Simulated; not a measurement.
# La2B4C4, PBE with spin-orbit coupling: a self-consistent calculation at fixed positions

Program: an electronic-structure code (development build), plane waves with its own PAW datasets. The cell is a crystal's, with a point defect. It was generated, and needn't be a real material.

## Input

Lengths are in Å, energies in eV and positions fractional. Keys for the starting density, mixing and convergence are left out.

```yaml
crystal:
  lattice:
    - [5.35021, -0.100817, -0.043465]
    - [-0.100817, 5.192268, 0.015645]
    - [-0.031852, 0.011465, 3.781813]
  atoms:
    - { symbol: La, position: [0.003121, 0.988716, 0.983196] }
    - { symbol: La, position: [0.469563, 0.523877, 0.982506] }
    - { symbol: B, position: [0.355813, 0.87261, 0.520535] }
    - { symbol: C, position: [0.134939, 0.35316, 0.497049] }
    - { symbol: B, position: [0.646697, 0.141727, 0.490957] }
    - { symbol: B, position: [0.858508, 0.640957, 0.506052] }
    - { symbol: C, position: [0.174551, 0.657364, 0.486289] }
    - { symbol: C, position: [0.358265, 0.156773, 0.472106] }
    - { symbol: C, position: [0.840926, 0.329395, 0.547044] }
    - { symbol: B, position: [0.673454, 0.85397, 0.48599] }
kpoints:
  mp_grid: { grid: [4, 4, 5], shift: [0.0, 0.5, 0.0] }
magnetization:
  noncollinear: true
  spin_orbit: true
scf:
  occupations: { method: gaussian, width: 0.0784 }
hamiltonian:
  pseudopotentials: { kind: paw_fr }
  xc: pbe
basis:
  ecutwfc: 420
```

## Result

- Free energy: -14137.6548 eV per cell, -1413.7655 eV per atom (its zero depends on the PAW datasets)
- Energy extrapolated to zero smearing: -14137.6522 eV per cell
- Valence electrons: 50
- k-points at the start of the run: 40
- Spin: spinor wavefunctions, with every site's spin moment under 0.01 μB

Electrons near each atom are the smooth valence density's integral over a sphere (radii in Å: La 1.40, B 1.15, C 1.06). The spheres may overlap, only waves up to 11 Å⁻¹ are summed, and the values aren't ionic charges.

| Atom | Electrons |
|---|---|
| La 1 | 8.47 |
| La 2 | 8.44 |
| B 3 | 4.11 |
| C 4 | 4.21 |
| B 5 | 4.25 |
| B 6 | 3.70 |
| C 7 | 4.39 |
| C 8 | 4.37 |
| C 9 | 4.41 |
| B 10 | 3.90 |

Long-wave Fourier components of the smooth valence density, as its integral over the cell times exp(-iG·r), in electrons:

| h k l | d, Å | Re | Im |
|---|---|---|---|
| 1 0 0 | 5.347 | 1.06 | -2.80 |
| 0 1 0 | 5.189 | -0.40 | -0.21 |
| 1 -1 0 | 3.797 | 4.22 | 1.75 |
| 0 0 1 | 3.781 | -7.67 | 1.31 |
| 1 1 0 | 3.655 | 5.03 | 0.84 |
| 1 0 -1 | 3.111 | 0.10 | -0.31 |
| 0 1 1 | 3.064 | 0.72 | 1.90 |
| 1 0 1 | 3.064 | -1.43 | 0.84 |
| 0 1 -1 | 3.048 | 0.37 | 2.90 |
| 1 -1 -1 | 2.701 | 11.5 | 0.50 |
| 2 0 0 | 2.673 | 1.56 | 1.49 |
| 1 -1 1 | 2.659 | 10.6 | 0.52 |
| 1 1 -1 | 2.638 | 9.26 | -1.38 |
| 1 1 1 | 2.618 | 10.9 | 1.27 |

This state isn't known to be the ground state.
